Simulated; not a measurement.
# Cd2C2N4, PBEsol with spin-orbit coupling: a self-consistent calculation at fixed positions

Program: an electronic-structure code (development build), plane waves with its own PAW datasets. The cell is strained, with displaced atoms. It was generated, and needn't be a real material.

## Input

Lengths are in Å, energies in eV and positions fractional. Keys for the starting density, mixing and convergence are left out.

```yaml
crystal:
  lattice:
    - [5.077548, 2.96251, 0.07131]
    - [-1.749327, 3.060909, -0.000374]
    - [0.077645, -1.996367, 4.836839]
  atoms:
    - { symbol: Cd, position: [0.993556, 0.001408, 0.021192] }
    - { symbol: Cd, position: [0.487048, 0.521786, 0.993362] }
    - { symbol: C, position: [0.264485, 0.80507, 0.510843] }
    - { symbol: C, position: [0.72626, 0.22558, 0.484194] }
    - { symbol: "N", position: [0.193237, 0.615622, 0.246487] }
    - { symbol: "N", position: [0.711993, 0.123874, 0.242633] }
    - { symbol: "N", position: [0.284664, 0.85696, 0.7382] }
    - { symbol: "N", position: [0.792475, 0.394345, 0.760929] }
kpoints:
  mp_grid: { grid: [3, 5, 4], shift: [0.5, 0.5, 0.5] }
magnetization:
  noncollinear: true
  spin_orbit: true
scf:
  occupations: { method: fermi_dirac }
hamiltonian:
  pseudopotentials: { kind: paw_fr }
  xc: pbesol
basis:
  ecutwfc: 420
```

## Result

- Free energy: -18378.3745 eV per cell, -2297.2968 eV per atom (its zero depends on the PAW datasets)
- Energy extrapolated to zero smearing: -18378.3745 eV per cell
- Valence electrons: 68
- k-points at the start of the run: 30
- Spin: spinor wavefunctions, with every site's spin moment under 0.01 μB

Electrons near each atom are the smooth valence density's integral over a sphere (radii in Å: Cd 1.40, C 1.06, N 1.02). The spheres may overlap, only waves up to 11 Å⁻¹ are summed, and the values aren't ionic charges.

| Atom | Electrons |
|---|---|
| Cd 1 | 18.84 |
| Cd 2 | 18.77 |
| C 3 | 5.36 |
| C 4 | 5.02 |
| N 5 | 5.18 |
| N 6 | 5.45 |
| N 7 | 5.54 |
| N 8 | 5.07 |

Long-wave Fourier components of the smooth valence density, as the integral over the cell of the density times exp(-iG·r), in electrons:

| h k l | d, Å | Re | Im |
|---|---|---|---|
| 1 0 0 | 5.787 | 0.02 | -0.63 |
| 0 0 1 | 4.848 | 27.7 | -1.63 |
| 1 0 -1 | 4.086 | -0.02 | 3.05 |
| 1 0 1 | 3.432 | 1.24 | -2.73 |
| 0 1 -1 | 3.313 | -0.17 | 4.38 |
| 0 1 0 | 3.313 | 0.55 | 2.23 |
| 1 1 -1 | 2.964 | 10.6 | 0.94 |
| 1 -1 0 | 2.942 | 10.5 | 2.88 |
| 2 0 0 | 2.894 | 10.7 | 2.34 |
| 1 1 0 | 2.813 | 35.5 | -0.24 |
| 1 -1 1 | 2.795 | 35.4 | 2.96 |
| 2 0 -1 | 2.702 | 34.6 | 4.58 |
| 0 0 2 | 2.424 | 14.4 | -2.40 |
| 1 0 -2 | 2.390 | -0.03 | 3.16 |

This state isn't known to be the ground state.
